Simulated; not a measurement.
# Pb2Ti2O6, r2SCAN +U: a self-consistent calculation at fixed positions

Program: an electronic-structure code (development build), plane waves with its own PAW datasets. The cell matches entry 9011192 of the Crystallography Open Database, at 1.022 times its volume per atom.

## Input

Lengths are in Å, energies in eV and positions fractional. Keys for the starting density, mixing and convergence are left out.

```yaml
crystal:
  lattice:
    - [3.93353847, 3.93353847, 0.0]
    - [3.93353847, -3.93353847, 0.0]
    - [0.0, 0.0, 4.18637282]
  atoms:
    - { symbol: Pb, position: [0.0, 0.0, 0.0] }
    - { symbol: Pb, position: [0.5, 0.5, 0.0] }
    - { symbol: Ti, position: [0.0, 0.5, 0.539] }
    - { symbol: Ti, position: [0.5, 0.0, 0.539] }
    - { symbol: O, position: [0.0, 0.5, 0.114] }
    - { symbol: O, position: [0.5, 0.0, 0.114] }
    - { symbol: O, position: [0.25, 0.25, 0.617] }
    - { symbol: O, position: [0.75, 0.75, 0.617] }
    - { symbol: O, position: [0.25, 0.75, 0.617] }
    - { symbol: O, position: [0.75, 0.25, 0.617] }
kpoints:
  mp_grid: { grid: [3, 3, 4], shift: [0.5, 0.5, 0.0] }
magnetization:
  spin_polarized: true
scf:
  occupations: { method: fermi_dirac }
hamiltonian:
  pseudopotentials: { kind: paw }
  xc: r2scan
  hubbard:
    projectors: atomic
    sites:
      - { species: Ti, l: d, u_eff: 4.45 }
      - { species: O, l: p, u_eff: 5.33 }
basis:
  ecutwfc: 500
```

## Result

- Free energy: -32255.7260 eV per cell, -3225.5726 eV per atom (its zero depends on the PAW datasets)
- Energy extrapolated to zero smearing: -32255.7260 eV per cell
- Valence electrons: 88
- k-points at the start of the run: 9
- Spin: collinear, with every site's spin moment under 0.01 μB

Electrons near each atom are the smooth valence density's integral over a sphere (radii in Å: Pb 1.40, Ti 1.40, O 0.95). The spheres may overlap, only waves up to 11 Å⁻¹ are summed, and the values aren't ionic charges.

| Atom | Electrons |
|---|---|
| Pb 1 | 11.77 |
| Pb 2 | 11.77 |
| Ti 3 | 11.68 |
| Ti 4 | 11.68 |
| O 5 | 5.80 |
| O 6 | 5.80 |
| O 7 | 5.81 |
| O 8 | 5.81 |
| O 9 | 5.81 |
| O 10 | 5.81 |

Long-wave Fourier components of the smooth valence density, as its integral over the cell times exp(-iG·r), in electrons:

| h k l | d, Å | Re | Im |
|---|---|---|---|
| 0 0 1 | 4.186 | -5.22 | 11.3 |
| 1 1 0 | 3.933 | -8.53 | 0.00 |
| 1 -1 0 | 3.933 | -8.53 | 0.00 |
| 1 1 1 | 2.867 | 20.6 | 2.53 |
| 1 1 -1 | 2.867 | 20.6 | -2.53 |
| 1 -1 1 | 2.867 | 20.6 | 2.53 |
| 1 -1 -1 | 2.867 | 20.6 | -2.53 |
| 0 2 0 | 2.781 | 18.2 | 0.00 |
| 2 0 0 | 2.781 | 18.2 | 0.00 |
| 0 2 1 | 2.317 | 16.7 | -12.2 |
| 0 2 -1 | 2.317 | 16.7 | 12.2 |
| 2 0 1 | 2.317 | 16.7 | -12.2 |
| 2 0 -1 | 2.317 | 16.7 | 12.2 |
| 0 0 2 | 2.093 | 20.3 | -24.4 |

This state isn't known to be the ground state.
